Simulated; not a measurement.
# MoSn3, PBE: a self-consistent calculation at fixed positions

Program: an electronic-structure code (development build), plane waves with its own PAW datasets. The cell is a known structure type with other elements put in, then strained and with its atoms displaced. It was generated, and needn't be a real material.

## Input

Lengths are in Å, energies in eV and positions fractional. Keys for the starting density, mixing and convergence are left out.

```yaml
crystal:
  lattice:
    - [4.446661, 0.006612, -0.014371]
    - [0.006612, 4.465784, 0.015915]
    - [-0.014371, 0.015915, 4.459937]
  atoms:
    - { symbol: Mo, position: [0.9829, 0.990186, 0.978267] }
    - { symbol: Sn, position: [0.984026, 0.500763, 0.510777] }
    - { symbol: Sn, position: [0.512061, 0.98075, 0.514934] }
    - { symbol: Sn, position: [0.511165, 0.453398, 0.986548] }
kpoints:
  mp_grid: { grid: [4, 4, 4], shift: [0.5, 0.5, 0.0] }
magnetization:
  spin_polarized: false
scf:
  occupations: { method: fermi_dirac }
  lower_state_search: "off"
hamiltonian:
  pseudopotentials: { kind: paw }
  xc: pbe
basis:
  ecutwfc: 420
```

## Result

- Free energy: -23026.0735 eV per cell, -5756.5184 eV per atom (its zero depends on the PAW datasets)
- Energy extrapolated to zero smearing: -23025.9863 eV per cell
- Valence electrons: 56
- k-points at the start of the run: 32
- Spin: not polarised

Electrons near each atom are the smooth valence density's integral over a sphere (radii in Å: Mo 1.40, Sn 1.40). The spheres may overlap, only waves up to 11 Å⁻¹ are summed, and the values aren't ionic charges.

| Atom | Electrons |
|---|---|
| Mo 1 | 12.41 |
| Sn 2 | 12.28 |
| Sn 3 | 12.29 |
| Sn 4 | 12.28 |

Long-wave Fourier components of the smooth valence density, as its integral over the cell times exp(-iG·r), in electrons:

| h k l | d, Å | Re | Im |
|---|---|---|---|
| 0 1 0 | 4.466 | 0.26 | -1.10 |
| 0 0 1 | 4.460 | -0.18 | 4.07 |
| 1 0 0 | 4.447 | -0.16 | 3.76 |
| 0 1 1 | 3.167 | 0.01 | -2.37 |
| 1 0 -1 | 3.159 | -0.18 | -0.20 |
| 1 1 0 | 3.156 | -0.69 | 2.07 |
| 1 -1 0 | 3.146 | -0.77 | -1.82 |
| 0 1 -1 | 3.144 | -0.07 | -3.69 |
| 1 0 1 | 3.139 | -0.78 | 0.20 |
| 1 -1 -1 | 2.583 | 26.7 | -3.14 |
| 1 1 1 | 2.577 | 26.9 | 3.96 |
| 1 1 -1 | 2.575 | 27.3 | 3.28 |
| 1 -1 1 | 2.559 | 26.6 | -2.44 |
| 0 2 0 | 2.233 | 22.0 | 5.32 |

This state isn't known to be the ground state.
